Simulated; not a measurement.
# Co2C2O6, revPBE: a self-consistent calculation at fixed positions

Program: an electronic-structure code (development build), plane waves with its own PAW datasets. The cell is a known structure type with other elements put in, at an estimated volume. It was generated, and needn't be a real material.

## Input

Lengths are in Å, energies in eV and positions fractional. Keys for the starting density, mixing and convergence are left out.

```yaml
crystal:
  lattice:
    - [2.36223224, 4.09150149, 0.0]
    - [-2.36223224, 4.09150149, 0.0]
    - [-2.36223224, 1.36383045, 5.15622368]
  atoms:
    - { symbol: Co, position: [0.0, 0.0, 0.0] }
    - { symbol: Co, position: [0.5, 0.0, 0.5] }
    - { symbol: C, position: [0.25, 0.5, 0.75] }
    - { symbol: C, position: [0.75, 0.5, 0.25] }
    - { symbol: O, position: [0.5241, 0.2259, 0.75] }
    - { symbol: O, position: [0.25, 0.7741, 0.75] }
    - { symbol: O, position: [0.9759, 0.5, 0.75] }
    - { symbol: O, position: [0.4759, 0.7741, 0.25] }
    - { symbol: O, position: [0.75, 0.2259, 0.25] }
    - { symbol: O, position: [0.0241, 0.5, 0.25] }
kpoints:
  mp_grid: { grid: [5, 5, 4], shift: [0.0, 0.0, 0.5] }
magnetization:
  spin_polarized: false
scf:
  occupations: { method: fermi_dirac }
  lower_state_search: "off"
hamiltonian:
  pseudopotentials: { kind: paw }
  xc: revpbe
basis:
  ecutwfc: 420
```

## Result

- Free energy: -14169.5420 eV per cell, -1416.9542 eV per atom (its zero depends on the PAW datasets)
- Energy extrapolated to zero smearing: -14169.3923 eV per cell
- Valence electrons: 78
- k-points at the start of the run: 30
- Spin: not polarised

Electrons near each atom are the smooth valence density's integral over a sphere (radii in Å: Co 1.39, C 1.06, O 0.95). The spheres may overlap, only waves up to 11 Å⁻¹ are summed, and the values aren't ionic charges.

| Atom | Electrons |
|---|---|
| Co 1 | 16.30 |
| Co 2 | 16.30 |
| C 3 | 5.86 |
| C 4 | 5.86 |
| O 5 | 5.92 |
| O 6 | 5.92 |
| O 7 | 5.92 |
| O 8 | 5.92 |
| O 9 | 5.92 |
| O 10 | 5.92 |

Long-wave Fourier components of the smooth valence density, as its integral over the cell times exp(-iG·r), in electrons:

| h k l | d, Å | Re | Im |
|---|---|---|---|
| 1 1 1 | 3.617 | 15.5 | 0.00 |
| 0 1 0 | 3.617 | 15.5 | 0.00 |
| 1 0 -1 | 3.617 | 15.5 | 0.00 |
| 1 1 -1 | 2.811 | 33.8 | 0.00 |
| 0 1 2 | 2.811 | 33.8 | 0.00 |
| 1 0 1 | 2.811 | 33.8 | 0.00 |
| 0 0 2 | 2.578 | -4.13 | 0.00 |
| 1 2 1 | 2.362 | 15.5 | 0.00 |
| 2 1 0 | 2.362 | 15.5 | 0.00 |
| 1 -1 -1 | 2.362 | 15.5 | 0.00 |
| 1 2 0 | 2.148 | 15.0 | 0.00 |
| 2 1 1 | 2.148 | 15.0 | 0.00 |
| 1 2 2 | 2.148 | -15.0 | 0.00 |
| 2 1 -1 | 2.148 | -15.0 | 0.00 |

This state isn't known to be the ground state.
